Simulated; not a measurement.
# Pd4Br2La4, r2SCAN: a self-consistent calculation at fixed positions

Program: an electronic-structure code (development build), plane waves with its own PAW datasets. The cell is a known structure type with other elements put in, then strained and with its atoms displaced. It was generated, and needn't be a real material.

## Input

Lengths are in Å, energies in eV and positions fractional. Keys for the starting density, mixing and convergence are left out.

```yaml
crystal:
  lattice:
    - [7.738849, 0.010639, -0.04556]
    - [0.010639, 7.839729, 0.058472]
    - [-0.02254, 0.028928, 3.898155]
  atoms:
    - { symbol: Pd, position: [0.379709, 0.864487, 0.991994] }
    - { symbol: Pd, position: [0.1227, 0.381397, 0.016735] }
    - { symbol: Pd, position: [0.625597, 0.124706, 0.016518] }
    - { symbol: Pd, position: [0.872875, 0.612641, 0.00864] }
    - { symbol: Br, position: [0.998585, 0.995159, 0.99176] }
    - { symbol: Br, position: [0.502849, 0.49989, 0.004537] }
    - { symbol: La, position: [0.173994, 0.676032, 0.525855] }
    - { symbol: La, position: [0.329154, 0.174633, 0.508255] }
    - { symbol: La, position: [0.819905, 0.318996, 0.49818] }
    - { symbol: La, position: [0.6772, 0.821316, 0.497958] }
kpoints:
  mp_grid: { grid: [3, 3, 5], shift: [0.5, 0.5, 0.5] }
magnetization:
  spin_polarized: false
scf:
  occupations: { method: fermi_dirac }
  lower_state_search: "off"
hamiltonian:
  pseudopotentials: { kind: paw }
  xc: r2scan
basis:
  ecutwfc: 500
```

## Result

- Free energy: -58596.8625 eV per cell, -5859.6863 eV per atom (its zero depends on the PAW datasets)
- Energy extrapolated to zero smearing: -58596.7617 eV per cell
- Valence electrons: 130
- k-points at the start of the run: 23
- Spin: not polarised

Electrons near each atom are the smooth valence density's integral over a sphere (radii in Å: Pd 1.40, Br 1.40, La 1.40). The spheres may overlap, only waves up to 11 Å⁻¹ are summed, and the values aren't ionic charges.

| Atom | Electrons |
|---|---|
| Pd 1 | 17.46 |
| Pd 2 | 17.46 |
| Pd 3 | 17.47 |
| Pd 4 | 17.48 |
| Br 5 | 6.11 |
| Br 6 | 6.12 |
| La 7 | 8.27 |
| La 8 | 8.24 |
| La 9 | 8.28 |
| La 10 | 8.26 |

Long-wave Fourier components of the smooth valence density, as its integral over the cell times exp(-iG·r), in electrons:

| h k l | d, Å | Re | Im |
|---|---|---|---|
| 0 1 0 | 7.839 | -1.96 | 0.47 |
| 1 0 0 | 7.738 | -0.60 | 1.22 |
| 1 1 0 | 5.515 | -26.4 | -0.45 |
| 1 -1 0 | 5.499 | -29.2 | 1.03 |
| 0 2 0 | 3.920 | -4.53 | -0.13 |
| 0 0 1 | 3.898 | 40.7 | -1.76 |
| 2 0 0 | 3.869 | -4.66 | -0.10 |
| 0 1 1 | 3.511 | -4.21 | 1.55 |
| 1 2 0 | 3.501 | 25.8 | 1.83 |
| 1 0 -1 | 3.498 | -2.06 | 0.86 |
| 1 -2 0 | 3.493 | -19.0 | 1.19 |
| 2 1 0 | 3.474 | -21.4 | -0.12 |
| 0 1 -1 | 3.470 | 0.65 | -0.59 |
| 2 -1 0 | 3.466 | 22.4 | -0.65 |

This state isn't known to be the ground state.
